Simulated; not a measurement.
# Mo2F6Rb2, LDA: a self-consistent calculation at fixed positions

Program: an electronic-structure code (development build), plane waves with its own PAW datasets. The cell is a known structure type with other elements put in, then strained and with its atoms displaced. It was generated, and needn't be a real material.

## Input

Lengths are in Å, energies in eV and positions fractional. Keys for the starting density, mixing and convergence are left out.

```yaml
crystal:
  lattice:
    - [-3.223536, 3.111937, 4.167919]
    - [3.137101, -2.958891, 3.988166]
    - [3.349059, 3.084413, -4.053044]
  atoms:
    - { symbol: Mo, position: [0.506395, 0.972196, 0.485943] }
    - { symbol: Mo, position: [0.008819, 0.488851, 0.46668] }
    - { symbol: F, position: [0.686314, 0.203777, 0.434503] }
    - { symbol: F, position: [0.252327, 0.7489, 0.500396] }
    - { symbol: Rb, position: [0.249037, 0.247644, 0.010103] }
    - { symbol: Rb, position: [0.771816, 0.80455, 0.008181] }
    - { symbol: F, position: [0.74691, 0.24482, 0.983533] }
    - { symbol: F, position: [0.258947, 0.297729, 0.500814] }
    - { symbol: F, position: [0.256047, 0.783448, 0.050499] }
    - { symbol: F, position: [0.747987, 0.72084, 0.490281] }
kpoints:
  mp_grid: { grid: [4, 4, 4], shift: [0.5, 0.5, 0.5] }
magnetization:
  spin_polarized: false
scf:
  occupations: { method: fermi_dirac }
  lower_state_search: "off"
hamiltonian:
  pseudopotentials: { kind: paw }
  xc: lda
total_charge: -1
basis:
  ecutwfc: 420
```

## Result

- Free energy: -20779.7515 eV per cell, -2077.9751 eV per atom (its zero depends on the PAW datasets)
- Energy extrapolated to zero smearing: -20779.5643 eV per cell
- Valence electrons: 89
- k-points at the start of the run: 32
- Spin: not polarised

Electrons near each atom are the smooth valence density's integral over a sphere (radii in Å: Mo 1.40, F 0.96, Rb 1.40). The spheres may overlap, only waves up to 11 Å⁻¹ are summed, and the values aren't ionic charges.

| Atom | Electrons |
|---|---|
| Mo 1 | 13.10 |
| Mo 2 | 12.99 |
| F 3 | 6.76 |
| F 4 | 6.79 |
| Rb 5 | 7.49 |
| Rb 6 | 7.51 |
| F 7 | 6.68 |
| F 8 | 6.73 |
| F 9 | 6.71 |
| F 10 | 6.70 |

Long-wave Fourier components of the smooth valence density, as its integral over the cell times exp(-iG·r), in electrons:

| h k l | d, Å | Re | Im |
|---|---|---|---|
| 1 0 -1 | 5.127 | 3.68 | 1.67 |
| 1 0 0 | 5.022 | -2.44 | -0.69 |
| 0 1 0 | 5.020 | 2.37 | 1.06 |
| 0 1 -1 | 4.842 | 4.60 | -2.99 |
| 0 0 1 | 4.569 | -21.0 | -8.00 |
| 1 -1 0 | 4.389 | -21.3 | 3.60 |
| 1 1 -1 | 4.075 | 21.1 | -2.38 |
| 1 -1 -1 | 3.241 | 14.2 | -7.76 |
| 1 -1 1 | 3.095 | 12.9 | 2.20 |
| 1 1 0 | 3.061 | -13.9 | 3.96 |
| 2 0 -1 | 3.050 | -13.1 | 4.65 |
| 1 1 -2 | 3.022 | -12.3 | 6.24 |
| 0 2 -1 | 2.926 | -12.6 | 0.88 |
| 1 0 -2 | 2.750 | 6.19 | -1.34 |

This state isn't known to be the ground state.
